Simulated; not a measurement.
# HfS2Rb, PBE: a self-consistent calculation at fixed positions

Program: an electronic-structure code (development build), plane waves with its own PAW datasets. The cell is a known structure type with other elements put in, then strained and with its atoms displaced. It was generated, and needn't be a real material.

## Input

Lengths are in Å, energies in eV and positions fractional. Keys for the starting density, mixing and convergence are left out.

```yaml
crystal:
  lattice:
    - [3.968945, 0.043193, 0.084382]
    - [-1.947066, 3.487679, -0.115894]
    - [-1.819427, 0.994277, 7.067335]
  atoms:
    - { symbol: Hf, position: [0.53882, 0.498514, 0.526206] }
    - { symbol: S, position: [0.320478, 0.84398, 0.695627] }
    - { symbol: S, position: [0.6928, 0.180683, 0.311478] }
    - { symbol: Rb, position: [0.029219, 0.026988, 0.000519] }
kpoints:
  mp_grid: { grid: [5, 5, 3], shift: [0.0, 0.5, 0.5] }
magnetization:
  spin_polarized: false
scf:
  occupations: { method: fermi_dirac, width: 0.0252 }
  lower_state_search: "off"
hamiltonian:
  pseudopotentials: { kind: paw }
  xc: pbe
basis:
  ecutwfc: 420
```

## Result

- Free energy: -20797.4958 eV per cell, -5199.3740 eV per atom (its zero depends on the PAW datasets)
- Energy extrapolated to zero smearing: -20797.4903 eV per cell
- Valence electrons: 47
- k-points at the start of the run: 38
- Spin: not polarised

Electrons near each atom are the smooth valence density's integral over a sphere (radii in Å: Hf 1.40, S 1.32, Rb 1.40). The spheres may overlap, only waves up to 11 Å⁻¹ are summed, and the values aren't ionic charges.

| Atom | Electrons |
|---|---|
| Hf 1 | 23.85 |
| S 2 | 5.49 |
| S 3 | 5.37 |
| Rb 4 | 7.52 |

Long-wave Fourier components of the smooth valence density, as its integral over the cell times exp(-iG·r), in electrons:

| h k l | d, Å | Re | Im |
|---|---|---|---|
| 0 0 1 | 7.124 | -19.6 | 3.92 |
| 0 0 2 | 3.562 | 17.9 | -5.96 |
| 0 1 0 | 3.484 | -10.7 | -1.29 |
| 1 0 0 | 3.450 | -16.0 | 3.78 |
| 1 -1 -1 | 3.345 | -12.1 | 1.68 |
| 1 -1 0 | 3.312 | 16.3 | -4.93 |
| 1 0 -1 | 3.298 | 18.5 | -2.20 |
| 0 1 1 | 3.290 | 16.6 | -3.01 |
| 0 1 -1 | 2.991 | 24.6 | 2.12 |
| 1 0 1 | 2.942 | 24.9 | -7.91 |
| 1 -1 -2 | 2.806 | 24.1 | 1.53 |
| 1 -1 1 | 2.749 | -9.17 | 6.62 |
| 1 0 -2 | 2.680 | -8.66 | -1.97 |
| 0 1 2 | 2.655 | -10.8 | 4.26 |

This state isn't known to be the ground state.
